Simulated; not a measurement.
# K2In2Te4, PBE with spin-orbit coupling: a self-consistent calculation at fixed positions

Program: an electronic-structure code (development build), plane waves with its own PAW datasets. The cell is a known structure type with other elements put in, at an estimated volume. It was generated, and needn't be a real material.

## Input

Lengths are in Å, energies in eV and positions fractional. Keys for the starting density, mixing and convergence are left out.

```yaml
crystal:
  lattice:
    - [-4.417445, 4.417445, 3.855321]
    - [4.417445, -4.417445, 3.855321]
    - [4.417445, 4.417445, -3.855321]
  atoms:
    - { symbol: K, position: [0.25, 0.25, 0.0] }
    - { symbol: K, position: [0.75, 0.75, 0.0] }
    - { symbol: In, position: [0.75, 0.25, 0.5] }
    - { symbol: In, position: [0.25, 0.75, 0.5] }
    - { symbol: Te, position: [0.68, 0.18, 0.86] }
    - { symbol: Te, position: [0.18, 0.32, 0.5] }
    - { symbol: Te, position: [0.32, 0.82, 0.14] }
    - { symbol: Te, position: [0.82, 0.68, 0.5] }
kpoints:
  mp_grid: { grid: [3, 3, 3], shift: [0.0, 0.0, 0.0] }
magnetization:
  noncollinear: true
  spin_orbit: true
scf:
  occupations: { method: cold, width: 0.0306 }
hamiltonian:
  pseudopotentials: { kind: paw_fr }
  xc: pbe
basis:
  ecutwfc: 420
```

## Result

- Free energy: -42211.3178 eV per cell, -5276.4147 eV per atom (its zero depends on the PAW datasets)
- Energy extrapolated to zero smearing: -42211.3178 eV per cell
- Valence electrons: 108
- k-points at the start of the run: 27 (the crystal's symmetry wasn't imposed)
- Spin: spinor wavefunctions, with every site's spin moment under 0.01 μB

Electrons near each atom are the smooth valence density's integral over a sphere (radii in Å: K 1.40, In 1.40, Te 1.40). The spheres may overlap, only waves up to 11 Å⁻¹ are summed, and the values aren't ionic charges.

| Atom | Electrons |
|---|---|
| K 1 | 7.80 |
| K 2 | 7.80 |
| In 3 | 11.30 |
| In 4 | 11.30 |
| Te 5 | 14.07 |
| Te 6 | 14.07 |
| Te 7 | 14.07 |
| Te 8 | 14.07 |

Long-wave Fourier components of the smooth valence density, as its integral over the cell times exp(-iG·r), in electrons:

| h k l | d, Å | Re | Im |
|---|---|---|---|
| 0 0 1 | 6.247 | -17.3 | 0.00 |
| 1 -1 0 | 6.247 | -17.3 | 0.00 |
| 1 -1 1 | 4.417 | 1.36 | 0.00 |
| 1 -1 -1 | 4.417 | 1.36 | 0.00 |
| 1 1 -1 | 3.855 | 15.5 | 0.00 |
| 2 -1 -1 | 3.516 | -29.8 | 0.00 |
| 0 1 1 | 3.516 | 29.8 | 0.00 |
| 0 1 -2 | 3.516 | -29.8 | 0.00 |
| 1 0 1 | 3.516 | -29.8 | 0.00 |
| 1 0 -2 | 3.516 | 29.8 | 0.00 |
| 1 -2 0 | 3.516 | -29.8 | 0.00 |
| 1 -2 1 | 3.516 | 29.8 | 0.00 |
| 2 -1 0 | 3.516 | 29.8 | 0.00 |
| 2 0 -1 | 3.281 | -2.03 | 0.00 |

This state isn't known to be the ground state.
